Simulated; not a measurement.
# Ru3B2Ce, PBE: a self-consistent calculation at fixed positions

Program: an electronic-structure code (development build), plane waves with its own PAW datasets. The cell is strained, with displaced atoms. It was generated, and needn't be a real material.

## Input

Lengths are in Å, energies in eV and positions fractional. Keys for the starting density, mixing and convergence are left out.

```yaml
crystal:
  lattice:
    - [5.43930125, 0.07891757, -0.04680095]
    - [-2.65130604, 4.77463973, 0.01235585]
    - [-0.02532688, -0.00690156, 3.05754378]
  atoms:
    - { symbol: Ru, position: [0.50351574, 0.01105843, 0.4985954] }
    - { symbol: Ru, position: [0.51678323, 0.51387502, 0.51416066] }
    - { symbol: Ru, position: [0.99505002, 0.49466304, 0.52347289] }
    - { symbol: B, position: [0.33449287, 0.66330077, 0.00350659] }
    - { symbol: B, position: [0.67226183, 0.32538933, 0.01906213] }
    - { symbol: Ce, position: [0.00891022, 0.00678216, 0.97247245] }
kpoints:
  mp_grid: { grid: [4, 4, 6], shift: [0.5, 0.0, 0.0] }
magnetization:
  spin_polarized: false
scf:
  occupations: { method: fermi_dirac }
  lower_state_search: "off"
hamiltonian:
  pseudopotentials: { kind: paw }
  xc: pbe
basis:
  ecutwfc: 420
```

## Result

- Free energy: -24526.3499 eV per cell, -4087.7250 eV per atom (its zero depends on the PAW datasets)
- Energy extrapolated to zero smearing: -24526.2629 eV per cell
- Valence electrons: 66
- k-points at the start of the run: 48
- Spin: not polarised

Electrons near each atom are the smooth valence density's integral over a sphere (radii in Å: Ru 1.40, B 1.15, Ce 1.40). The spheres may overlap, only waves up to 11 Å⁻¹ are summed, and the values aren't ionic charges.

| Atom | Electrons |
|---|---|
| Ru 1 | 15.51 |
| Ru 2 | 15.52 |
| Ru 3 | 15.51 |
| B 4 | 3.07 |
| B 5 | 3.21 |
| Ce 6 | 9.48 |

Long-wave Fourier components of the smooth valence density, as its integral over the cell times exp(-iG·r), in electrons:

| h k l | d, Å | Re | Im |
|---|---|---|---|
| 0 1 0 | 4.813 | -7.11 | -0.64 |
| 1 0 0 | 4.793 | -7.08 | 1.66 |
| 1 -1 0 | 4.677 | -7.25 | -0.79 |
| 0 0 1 | 3.057 | -21.8 | 2.86 |
| 1 1 0 | 2.799 | -2.88 | -1.82 |
| 1 -2 0 | 2.729 | -2.77 | -2.09 |
| 2 -1 0 | 2.719 | -2.80 | 0.59 |
| 1 0 -1 | 2.598 | 10.6 | -2.73 |
| 0 1 -1 | 2.585 | 10.5 | 1.34 |
| 0 1 1 | 2.576 | 10.3 | -1.42 |
| 1 -1 -1 | 2.574 | 10.4 | 0.28 |
| 1 0 1 | 2.558 | 10.4 | -0.24 |
| 1 -1 1 | 2.545 | 10.1 | 0.79 |
| 0 2 0 | 2.406 | 24.3 | -2.16 |

This state isn't known to be the ground state.
